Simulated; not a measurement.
# Sm2Se2, r2SCAN +U: a self-consistent calculation at fixed positions

Program: an electronic-structure code (development build), plane waves with its own PAW datasets. The cell is strained, with displaced atoms. It was generated, and needn't be a real material.

## Input

Lengths are in Å, energies in eV and positions fractional. Keys for the starting density, mixing and convergence are left out.

```yaml
crystal:
  lattice:
    - [-3.164574, 6.427691, 2.909631]
    - [3.12711, -0.144624, 3.161415]
    - [3.005706, 3.146022, -0.02322]
  atoms:
    - { symbol: Sm, position: [0.034547, 0.036148, 0.919692], spin: 5.0 }
    - { symbol: Sm, position: [0.517134, 0.458439, 0.048847], spin: 5.0 }
    - { symbol: Se, position: [0.249823, 0.692239, 0.533802] }
    - { symbol: Se, position: [0.74729, 0.253758, 0.542217] }
kpoints:
  mp_grid: { grid: [3, 5, 5], shift: [0.5, 0.0, 0.5] }
magnetization:
  spin_polarized: true
scf:
  occupations: { method: fermi_dirac }
hamiltonian:
  pseudopotentials: { kind: paw }
  xc: r2scan
  hubbard:
    projectors: all-electron-ortho-atomic
    sites: [{ species: Sm, l: f, u: 4.65, j: 0.41 }]
basis:
  ecutwfc: 500
```

## Result

- Free energy: -27480.7863 eV per cell, -6870.1966 eV per atom (its zero depends on the PAW datasets)
- Energy extrapolated to zero smearing: -27480.7824 eV per cell
- Valence electrons: 64
- k-points at the start of the run: 38
- Spin: collinear
- Total spin moment of the cell: about 12.0 μB

Electrons near each atom are the smooth valence density's integral over a sphere (radii in Å: Sm 1.40, Se 1.40). The spheres may overlap, only waves up to 11 Å⁻¹ are summed, and the values aren't ionic charges. The spin moments are the program's own, from other spheres that don't overlap.

| Atom | Electrons | Spin moment, μB |
|---|---|---|
| Sm 1 | 13.82 | 5.83 |
| Sm 2 | 13.80 | 5.86 |
| Se 3 | 15.20 | -0.06 |
| Se 4 | 15.13 | -0.06 |

Long-wave Fourier components of the smooth valence density, as the integral over the cell of the density times exp(-iG·r), in electrons:

| h k l | d, Å | Re | Im |
|---|---|---|---|
| 1 0 0 | 7.143 | -0.49 | -1.48 |
| 0 1 0 | 3.850 | -4.73 | -6.02 |
| 1 0 1 | 3.835 | 0.03 | 7.49 |
| 1 -1 0 | 3.767 | -3.75 | 0.21 |
| 0 1 1 | 3.698 | 5.03 | 2.97 |
| 0 0 1 | 3.576 | -4.94 | 7.65 |
| 2 0 0 | 3.571 | -5.07 | -6.95 |
| 1 1 1 | 3.547 | -3.44 | 0.48 |
| 2 0 1 | 3.211 | 40.0 | -9.06 |
| 1 1 0 | 3.106 | 39.0 | 1.44 |
| 1 -1 -1 | 3.072 | 38.7 | -3.15 |
| 2 -1 0 | 2.979 | 5.28 | 1.56 |
| 2 1 1 | 2.828 | -4.08 | 1.09 |
| 1 0 -1 | 2.800 | -1.21 | -6.99 |

This state isn't known to be the ground state. An open f shell has many self-consistent states, and a run often ends in a higher one.
